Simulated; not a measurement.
# PbTiO3, a composed functional: a self-consistent calculation at fixed positions

Program: an electronic-structure code (development build), plane waves with its own PAW datasets. The cell matches entry 2107523 of the Crystallography Open Database, at 1.024 times its volume per atom.

## Input

Lengths are in Å, energies in eV and positions fractional. Keys for the starting density, mixing and convergence are left out.

```yaml
crystal:
  lattice:
    - [3.94204637, 0.0, 0.0]
    - [0.0, 3.94204637, 0.0]
    - [0.0, 0.0, 4.15629569]
  atoms:
    - { symbol: Pb, position: [0.0, 0.0, 0.0] }
    - { symbol: Ti, position: [0.5, 0.5, 0.5347], spin: 1.0 }
    - { symbol: O, position: [0.5, 0.5, 0.102] }
    - { symbol: O, position: [0.5, 0.0, 0.605] }
    - { symbol: O, position: [0.0, 0.5, 0.605] }
kpoints:
  mp_grid: { grid: [3, 3, 3], shift: [0, 0, 0] }
magnetization:
  spin_polarized: true
scf:
  occupations: { method: methfessel_paxton, width: 0.0199 }
hamiltonian:
  pseudopotentials: { kind: paw }
  xc:
    exchange: pbe
    correlation: pbe
    exx: { coeff: 0.158, omega: 0.331 }
basis:
  ecutwfc: 420
```

## Result

The hybrid ran on the mesh above. Its free energy and density were then corrected to a 5×5×4 mesh, by adding the change that a PBE run showed between the two meshes.

- Free energy: -16113.8598 eV per cell, -3222.7720 eV per atom (its zero depends on the PAW datasets)
- Valence electrons: 44
- k-points at the start of the run: 6
- Spin: collinear, with every site's spin moment under 0.01 μB

Electrons near each atom are the smooth valence density's integral over a sphere (radii in Å: Pb 1.40, Ti 1.40, O 0.95). The spheres may overlap, only waves up to 11 Å⁻¹ are summed, and the values aren't ionic charges.

| Atom | Electrons |
|---|---|
| Pb 1 | 11.79 |
| Ti 2 | 11.82 |
| O 3 | 5.70 |
| O 4 | 5.72 |
| O 5 | 5.72 |

Long-wave Fourier components of the smooth valence density, as its integral over the cell times exp(-iG·r), in electrons:

| h k l | d, Å | Re | Im |
|---|---|---|---|
| 0 0 1 | 4.156 | -2.99 | 5.12 |
| 0 1 0 | 3.942 | -4.32 | 0.00 |
| 1 0 0 | 3.942 | -4.32 | 0.00 |
| 0 1 1 | 2.860 | 10.3 | 1.13 |
| 0 1 -1 | 2.860 | 10.3 | -1.13 |
| 1 0 1 | 2.860 | 10.3 | 1.13 |
| 1 0 -1 | 2.860 | 10.3 | -1.13 |
| 1 1 0 | 2.787 | 9.27 | 0.00 |
| 1 -1 0 | 2.787 | 9.27 | 0.00 |
| 1 1 1 | 2.315 | 8.61 | -5.48 |
| 1 1 -1 | 2.315 | 8.61 | 5.48 |
| 1 -1 1 | 2.315 | 8.61 | -5.48 |
| 1 -1 -1 | 2.315 | 8.61 | 5.48 |
| 0 0 2 | 2.078 | 11.6 | -11.4 |

This state isn't known to be the ground state.
